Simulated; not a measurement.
# Mg2B8Os6Ge, a composed functional: a self-consistent calculation at fixed positions

Program: an electronic-structure code (development build), plane waves with its own PAW datasets. The cell is a crystal's, with a point defect. It was generated, and needn't be a real material.

## Input

Lengths are in Å, energies in eV and positions fractional. Keys for the starting density, mixing and convergence are left out.

```yaml
crystal:
  lattice:
    - [3.167952, 0.070386, 0.031422]
    - [1.440694, -6.120836, -0.136827]
    - [-0.105265, -0.251028, -9.558327]
  atoms:
    - { symbol: Mg, position: [0.486297, 0.012734, 0.002541] }
    - { symbol: Mg, position: [0.539968, 0.994262, 0.505096] }
    - { symbol: B, position: [0.114405, 0.677388, 0.909047] }
    - { symbol: B, position: [0.848961, 0.302946, 0.390743] }
    - { symbol: B, position: [0.831867, 0.335842, 0.101653] }
    - { symbol: B, position: [0.148718, 0.682615, 0.606409] }
    - { symbol: B, position: [0.391232, 0.240159, 0.750157] }
    - { symbol: B, position: [0.625699, 0.752016, 0.258485] }
    - { symbol: Os, position: [0.045695, 0.976095, 0.74883] }
    - { symbol: Os, position: [0.99589, 0.023939, 0.25401] }
    - { symbol: B, position: [0.647822, 0.700305, 0.750973] }
    - { symbol: B, position: [0.311865, 0.305693, 0.252785] }
    - { symbol: Os, position: [0.192718, 0.610601, 0.386876] }
    - { symbol: Os, position: [0.796903, 0.383978, 0.887258] }
    - { symbol: Os, position: [0.76491, 0.400668, 0.609369] }
    - { symbol: Os, position: [0.213119, 0.58513, 0.097268] }
    - { symbol: Ge, position: [0.186826, 0.526192, 0.767398] }
kpoints:
  mp_grid: { grid: [6, 3, 2], shift: [0.0, 0.5, 0.5] }
magnetization:
  spin_polarized: false
scf:
  occupations: { method: fermi_dirac, width: 0.0545 }
  lower_state_search: "off"
hamiltonian:
  pseudopotentials: { kind: paw }
  xc: { exchange: slater, correlation: lyp }
basis:
  ecutwfc: 420
```

## Result

- Free energy: -75212.2277 eV per cell, -4424.2487 eV per atom (its zero depends on the PAW datasets)
- Energy extrapolated to zero smearing: -75212.1975 eV per cell
- Valence electrons: 154
- k-points at the start of the run: 18
- Spin: not polarised

Electrons near each atom are the smooth valence density's integral over a sphere (radii in Å: Mg 1.40, B 1.15, Os 1.40, Ge 1.40). The spheres may overlap, only waves up to 11 Å⁻¹ are summed, and the values aren't ionic charges.

| Atom | Electrons |
|---|---|
| Mg 1 | 9.09 |
| Mg 2 | 9.14 |
| B 3 | 3.87 |
| B 4 | 2.84 |
| B 5 | 3.11 |
| B 6 | 3.40 |
| B 7 | 3.59 |
| B 8 | 3.01 |
| Os 9 | 15.11 |
| Os 10 | 15.05 |
| B 11 | 3.45 |
| B 12 | 2.96 |
| Os 13 | 15.14 |
| Os 14 | 16.05 |
| Os 15 | 15.47 |
| Os 16 | 15.37 |
| Ge 17 | 16.81 |

Long-wave Fourier components of the smooth valence density, as its integral over the cell times exp(-iG·r), in electrons:

| h k l | d, Å | Re | Im |
|---|---|---|---|
| 0 0 1 | 9.548 | 1.75 | 14.1 |
| 0 1 0 | 6.145 | -16.7 | 0.32 |
| 0 1 1 | 5.290 | 6.19 | -13.8 |
| 0 1 -1 | 5.053 | -12.2 | 9.21 |
| 0 0 2 | 4.774 | -15.4 | 3.19 |
| 0 1 2 | 3.865 | -4.30 | -2.35 |
| 0 1 -2 | 3.681 | -1.95 | 0.11 |
| 0 0 3 | 3.183 | 0.73 | -9.80 |
| 1 0 0 | 3.099 | 17.2 | -9.74 |
| 0 2 0 | 3.073 | 42.9 | -3.18 |
| 1 1 0 | 3.033 | 15.0 | 9.85 |
| 1 0 -1 | 2.975 | 8.95 | -6.37 |
| 0 2 1 | 2.969 | -17.7 | 6.73 |
| 1 0 1 | 2.920 | -7.17 | -2.31 |

This state isn't known to be the ground state.
